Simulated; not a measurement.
# In5IrPr, a composed functional: a self-consistent calculation at fixed positions

Program: an electronic-structure code (development build), plane waves with its own PAW datasets. The cell is a known structure type with other elements put in, at an estimated volume. It was generated, and needn't be a real material.

## Input

Lengths are in Å, energies in eV and positions fractional. Keys for the starting density, mixing and convergence are left out.

```yaml
crystal:
  lattice:
    - [4.721084, 0.0, 0.0]
    - [0.0, 4.721084, 0.0]
    - [0.0, 0.0, 7.56471]
  atoms:
    - { symbol: In, position: [0.5, 0.5, 0.0] }
    - { symbol: Ir, position: [0.0, 0.0, 0.5] }
    - { symbol: In, position: [0.5, 0.0, 0.29974] }
    - { symbol: In, position: [0.0, 0.5, 0.29974] }
    - { symbol: In, position: [0.5, 0.0, 0.70026] }
    - { symbol: In, position: [0.0, 0.5, 0.70026] }
    - { symbol: Pr, position: [0.0, 0.0, 0.0] }
kpoints:
  mp_grid: { grid: [4, 4, 3], shift: [0.0, 0.0, 0.5] }
magnetization:
  spin_polarized: false
scf:
  occupations: { method: fermi_dirac }
  lower_state_search: standard
hamiltonian:
  pseudopotentials: { kind: paw }
  xc: { exchange: r2scan, correlation: pbe }
basis:
  ecutwfc: 500
```

## Result

- Free energy: -46953.9888 eV per cell, -6707.7127 eV per atom (its zero depends on the PAW datasets)
- Energy extrapolated to zero smearing: -46953.8413 eV per cell
- Valence electrons: 95
- k-points at the start of the run: 12
- Spin: not polarised

Electrons near each atom are the smooth valence density's integral over a sphere (radii in Å: In 1.40, Ir 1.40, Pr 1.40). The spheres may overlap, only waves up to 11 Å⁻¹ are summed, and the values aren't ionic charges.

| Atom | Electrons |
|---|---|
| In 1 | 11.46 |
| Ir 2 | 15.96 |
| In 3 | 11.48 |
| In 4 | 11.48 |
| In 5 | 11.48 |
| In 6 | 11.48 |
| Pr 7 | 10.44 |

Long-wave Fourier components of the smooth valence density, as its integral over the cell times exp(-iG·r), in electrons:

| h k l | d, Å | Re | Im |
|---|---|---|---|
| 0 0 1 | 7.565 | -7.13 | 0.00 |
| 0 1 0 | 4.721 | 12.4 | 0.00 |
| 1 0 0 | 4.721 | 12.4 | 0.00 |
| 0 1 1 | 4.005 | -14.2 | 0.00 |
| 0 1 -1 | 4.005 | -14.2 | 0.00 |
| 1 0 1 | 4.005 | -14.2 | 0.00 |
| 1 0 -1 | 4.005 | -14.2 | 0.00 |
| 0 0 2 | 3.782 | -0.63 | 0.00 |
| 1 1 0 | 3.338 | -7.45 | 0.00 |
| 1 -1 0 | 3.338 | -7.45 | 0.00 |
| 1 1 1 | 3.054 | 12.5 | 0.00 |
| 1 1 -1 | 3.054 | 12.5 | 0.00 |
| 1 -1 1 | 3.054 | 12.5 | 0.00 |
| 1 -1 -1 | 3.054 | 12.5 | 0.00 |

This state isn't known to be the ground state.
